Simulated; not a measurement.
# C2PtRb2, PBE: a self-consistent calculation at fixed positions

Program: an electronic-structure code (development build), plane waves with its own PAW datasets. The cell is strained, with displaced atoms. It was generated, and needn't be a real material.

## Input

Lengths are in Å, energies in eV and positions fractional. Keys for the starting density, mixing and convergence are left out.

```yaml
crystal:
  lattice:
    - [5.320939, -0.038152, 0.094659]
    - [-2.69351, 4.645268, -0.126608]
    - [0.092115, -0.089082, 5.354241]
  atoms:
    - { symbol: C, position: [0.037523, 0.004295, 0.380967] }
    - { symbol: C, position: [0.971383, 0.99226, 0.614028] }
    - { symbol: Pt, position: [0.002767, 0.998479, 0.013663] }
    - { symbol: Rb, position: [0.323494, 0.68691, 0.287861] }
    - { symbol: Rb, position: [0.648699, 0.326606, 0.726145] }
kpoints:
  mp_grid: { grid: [4, 4, 4], shift: [0.0, 0.5, 0.5] }
magnetization:
  spin_polarized: false
scf:
  occupations: { method: fermi_dirac }
  lower_state_search: "off"
hamiltonian:
  pseudopotentials: { kind: paw }
  xc: pbe
basis:
  ecutwfc: 420
```

## Result

- Free energy: -19559.5560 eV per cell, -3911.9112 eV per atom (its zero depends on the PAW datasets)
- Energy extrapolated to zero smearing: -19559.5560 eV per cell
- Valence electrons: 44
- k-points at the start of the run: 32
- Spin: not polarised

Electrons near each atom are the smooth valence density's integral over a sphere (radii in Å: C 1.06, Pt 1.40, Rb 1.40). The spheres may overlap, only waves up to 11 Å⁻¹ are summed, and the values aren't ionic charges.

| Atom | Electrons |
|---|---|
| C 1 | 4.29 |
| C 2 | 4.18 |
| Pt 3 | 17.13 |
| Rb 4 | 7.48 |
| Rb 5 | 7.48 |

Long-wave Fourier components of the smooth valence density, as its integral over the cell times exp(-iG·r), in electrons:

| h k l | d, Å | Re | Im |
|---|---|---|---|
| 0 0 1 | 5.349 | 7.60 | -1.28 |
| 1 -1 0 | 4.637 | 14.2 | -1.53 |
| 0 1 0 | 4.624 | 15.8 | 0.43 |
| 1 0 0 | 4.584 | 14.4 | -0.99 |
| 1 -1 1 | 3.588 | 17.2 | -0.53 |
| 0 1 -1 | 3.558 | 0.29 | 1.19 |
| 1 0 1 | 3.504 | 0.23 | -1.54 |
| 1 0 -1 | 3.458 | 18.2 | 2.17 |
| 0 1 1 | 3.442 | 17.5 | -1.86 |
| 1 -1 -1 | 3.425 | 1.94 | -0.31 |
| 1 -2 0 | 2.683 | 20.4 | 0.64 |
| 0 0 2 | 2.675 | 3.55 | -1.12 |
| 2 -1 0 | 2.659 | 20.0 | 0.82 |
| 1 1 0 | 2.652 | 20.2 | 0.17 |

This state isn't known to be the ground state.
